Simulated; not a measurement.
# Cu2O4Cs2, r2SCAN: a self-consistent calculation at fixed positions

Program: an electronic-structure code (development build), plane waves with its own PAW datasets. The cell is strained, with displaced atoms. It was generated, and needn't be a real material.

## Input

Lengths are in Å, energies in eV and positions fractional. Keys for the starting density, mixing and convergence are left out.

```yaml
crystal:
  lattice:
    - [5.22742, -0.006476, -0.00459]
    - [2.621272, -6.108494, -0.017052]
    - [0.004774, -0.013147, -5.46478]
  atoms:
    - { symbol: Cu, position: [0.000742, 0.000225, 0.715902] }
    - { symbol: Cu, position: [0.026745, 0.988578, 0.256232] }
    - { symbol: O, position: [0.090151, 0.80527, 0.02441] }
    - { symbol: O, position: [0.88987, 0.222779, 0.500075] }
    - { symbol: O, position: [0.896149, 0.209694, 0.986494] }
    - { symbol: O, position: [0.118535, 0.803965, 0.514071] }
    - { symbol: Cs, position: [0.322993, 0.367712, 0.771008] }
    - { symbol: Cs, position: [0.665441, 0.648525, 0.2508] }
kpoints:
  mp_grid: { grid: [4, 3, 4], shift: [0.0, 0.0, 0.0] }
magnetization:
  spin_polarized: false
scf:
  occupations: { method: fermi_dirac }
  lower_state_search: "off"
hamiltonian:
  pseudopotentials: { kind: paw }
  xc: r2scan
basis:
  ecutwfc: 500
```

## Result

- Free energy: -26905.8655 eV per cell, -3363.2332 eV per atom (its zero depends on the PAW datasets)
- Energy extrapolated to zero smearing: -26905.8620 eV per cell
- Valence electrons: 80
- k-points at the start of the run: 26
- Spin: not polarised

Electrons near each atom are the smooth valence density's integral over a sphere (radii in Å: Cu 1.40, O 0.95, Cs 1.40). The spheres may overlap, only waves up to 11 Å⁻¹ are summed, and the values aren't ionic charges.

| Atom | Electrons |
|---|---|
| Cu 1 | 20.02 |
| Cu 2 | 19.83 |
| O 3 | 5.67 |
| O 4 | 5.62 |
| O 5 | 5.55 |
| O 6 | 5.81 |
| Cs 7 | 6.70 |
| Cs 8 | 6.70 |

Long-wave Fourier components of the smooth valence density, as the integral over the cell of the density times exp(-iG·r), in electrons:

| h k l | d, Å | Re | Im |
|---|---|---|---|
| 0 1 0 | 6.105 | 32.7 | 1.20 |
| 0 0 1 | 5.465 | -3.56 | -0.32 |
| 1 1 0 | 4.810 | 46.9 | -2.69 |
| 1 0 0 | 4.801 | 45.2 | -2.89 |
| 0 1 1 | 4.082 | 5.36 | -1.15 |
| 0 1 -1 | 4.062 | -13.3 | 0.23 |
| 1 1 1 | 3.617 | -13.0 | 1.45 |
| 1 0 -1 | 3.607 | -7.87 | 0.00 |
| 1 0 1 | 3.606 | 0.86 | 0.34 |
| 1 1 -1 | 3.604 | 4.02 | 1.51 |
| 1 2 0 | 3.215 | 29.6 | -0.11 |
| 1 -1 0 | 3.208 | 28.6 | -3.47 |
| 0 2 0 | 3.053 | 12.1 | 4.22 |
| 1 2 1 | 2.777 | -1.62 | -0.93 |

This state isn't known to be the ground state.
